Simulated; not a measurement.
# Eu4Zn4As6, a composed functional: a self-consistent calculation at fixed positions

Program: an electronic-structure code (development build), plane waves with its own PAW datasets. The cell matches entry 4328429 of the Crystallography Open Database, at 1.037 times its volume per atom.

## Input

Lengths are in Å, energies in eV and positions fractional. Keys for the starting density, mixing and convergence are left out.

```yaml
crystal:
  lattice:
    - [8.11404231, 2.15352108, 0.0]
    - [8.11404231, -2.15352108, 0.0]
    - [7.15171446, 0.0, -9.65617598]
  atoms:
    - { symbol: Eu, position: [0.26674, 0.26674, 0.33571] }
    - { symbol: Eu, position: [0.73326, 0.73326, 0.66429] }
    - { symbol: Eu, position: [0.39395, 0.39395, 0.94978] }
    - { symbol: Eu, position: [0.60605, 0.60605, 0.05022] }
    - { symbol: Zn, position: [0.04012, 0.04012, 0.6857] }
    - { symbol: Zn, position: [0.95988, 0.95988, 0.3143] }
    - { symbol: Zn, position: [0.41019, 0.41019, 0.65286] }
    - { symbol: Zn, position: [0.58981, 0.58981, 0.34714] }
    - { symbol: As, position: [0.07743, 0.07743, 0.87513] }
    - { symbol: As, position: [0.92257, 0.92257, 0.12487] }
    - { symbol: As, position: [0.15341, 0.15341, 0.19967] }
    - { symbol: As, position: [0.84659, 0.84659, 0.80033] }
    - { symbol: As, position: [0.38709, 0.38709, 0.45992] }
    - { symbol: As, position: [0.61291, 0.61291, 0.54008] }
kpoints:
  mp_grid: { grid: [5, 5, 2], shift: [0.0, 0.0, 0.0] }
magnetization:
  spin_polarized: false
scf:
  occupations: { method: fermi_dirac }
  lower_state_search: "off"
hamiltonian:
  pseudopotentials: { kind: paw }
  xc: { exchange: rpw86, correlation: pbe }
basis:
  ecutwfc: 420
```

## Result

- Free energy: -78026.2798 eV per cell, -5573.3057 eV per atom (its zero depends on the PAW datasets)
- Energy extrapolated to zero smearing: -78025.3866 eV per cell
- Valence electrons: 206
- k-points at the start of the run: 18
- Spin: not polarised

Electrons near each atom are the smooth valence density's integral over a sphere (radii in Å: Eu 1.40, Zn 1.40, As 1.40). The spheres may overlap, only waves up to 11 Å⁻¹ are summed, and the values aren't ionic charges.

| Atom | Electrons |
|---|---|
| Eu 1 | 14.75 |
| Eu 2 | 14.75 |
| Eu 3 | 14.72 |
| Eu 4 | 14.72 |
| Zn 5 | 11.27 |
| Zn 6 | 11.27 |
| Zn 7 | 11.25 |
| Zn 8 | 11.25 |
| As 9 | 14.10 |
| As 10 | 14.10 |
| As 11 | 14.17 |
| As 12 | 14.17 |
| As 13 | 14.18 |
| As 14 | 14.18 |

Long-wave Fourier components of the smooth valence density, as its integral over the cell times exp(-iG·r), in electrons:

| h k l | d, Å | Re | Im |
|---|---|---|---|
| 0 0 1 | 9.656 | -6.90 | 0.00 |
| 1 1 1 | 8.074 | 0.88 | 0.00 |
| 1 1 0 | 6.520 | 16.7 | 0.00 |
| 1 1 2 | 5.912 | -2.66 | 0.00 |
| 0 0 2 | 4.828 | -10.7 | 0.00 |
| 1 1 -1 | 4.338 | 20.2 | 0.00 |
| 0 1 0 | 4.090 | -2.44 | 0.00 |
| 1 0 0 | 4.090 | -2.44 | 0.00 |
| 0 1 1 | 4.047 | 4.34 | 0.00 |
| 1 0 1 | 4.047 | 4.34 | 0.00 |
| 2 2 2 | 4.037 | -3.49 | 0.00 |
| 1 1 3 | 3.974 | 15.1 | 0.00 |
| 2 2 1 | 3.864 | 5.16 | 0.00 |
| 2 2 3 | 3.600 | 35.0 | 0.00 |

This state isn't known to be the ground state.
